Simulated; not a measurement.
# CsZn4As3, PBE with spin-orbit coupling: a self-consistent calculation at fixed positions

Program: an electronic-structure code (development build), plane waves with its own PAW datasets. The cell is a crystal's, with a point defect. It was generated, and needn't be a real material.

## Input

Lengths are in Å, energies in eV and positions fractional. Keys for the starting density, mixing and convergence are left out.

```yaml
crystal:
  lattice:
    - [4.296802, 0.128294, -0.094381]
    - [0.128294, 4.187855, -0.047387]
    - [-0.238749, -0.119871, 10.595916]
  atoms:
    - { symbol: Cs, position: [0.007374, 0.989508, 0.504922] }
    - { symbol: Zn, position: [0.994104, 0.522427, 0.16241] }
    - { symbol: Zn, position: [0.50109, 0.000147, 0.154734] }
    - { symbol: As, position: [0.997478, 0.500715, 0.848976] }
    - { symbol: Zn, position: [0.492341, 0.011738, 0.847304] }
    - { symbol: Zn, position: [0.487238, 0.50504, 0.285291] }
    - { symbol: As, position: [0.503784, 0.49491, 0.717148] }
    - { symbol: As, position: [0.993452, 0.996932, 0.000439] }
kpoints:
  mp_grid: { grid: [4, 4, 2], shift: [0.0, 0.5, 0.5] }
magnetization:
  noncollinear: true
  spin_orbit: true
scf:
  occupations: { method: fermi_dirac, width: 0.1296 }
hamiltonian:
  pseudopotentials: { kind: paw_fr }
  xc: pbe
basis:
  ecutwfc: 420
```

## Result

- Free energy: -33519.5175 eV per cell, -4189.9397 eV per atom (its zero depends on the PAW datasets)
- Energy extrapolated to zero smearing: -33519.4226 eV per cell
- Valence electrons: 102
- k-points at the start of the run: 16
- Spin: spinor wavefunctions, with every site's spin moment under 0.01 μB

Electrons near each atom are the smooth valence density's integral over a sphere (radii in Å: Cs 1.40, Zn 1.40, As 1.40). The spheres may overlap, only waves up to 11 Å⁻¹ are summed, and the values aren't ionic charges.

| Atom | Electrons |
|---|---|
| Cs 1 | 6.70 |
| Zn 2 | 11.23 |
| Zn 3 | 11.20 |
| As 4 | 14.02 |
| Zn 5 | 11.28 |
| Zn 6 | 11.27 |
| As 7 | 14.11 |
| As 8 | 14.12 |

Long-wave Fourier components of the smooth valence density, as its integral over the cell times exp(-iG·r), in electrons:

| h k l | d, Å | Re | Im |
|---|---|---|---|
| 0 0 1 | 10.586 | 28.5 | 4.75 |
| 0 0 2 | 5.293 | -18.8 | 1.78 |
| 1 0 0 | 4.288 | -2.67 | -0.10 |
| 0 1 0 | 4.181 | -7.06 | 1.18 |
| 1 0 -1 | 4.036 | 13.0 | 1.57 |
| 0 1 -1 | 3.917 | 8.42 | 3.64 |
| 1 0 1 | 3.915 | 12.1 | 0.19 |
| 0 1 1 | 3.862 | 13.0 | -3.09 |
| 0 0 3 | 3.529 | -18.0 | 1.37 |
| 1 0 -2 | 3.405 | 30.4 | -1.85 |
| 0 1 -2 | 3.315 | 31.7 | 2.09 |
| 1 0 2 | 3.263 | 31.5 | 2.99 |
| 0 1 2 | 3.249 | 34.1 | -1.78 |
| 1 1 0 | 3.087 | -3.63 | 2.24 |

This state isn't known to be the ground state.
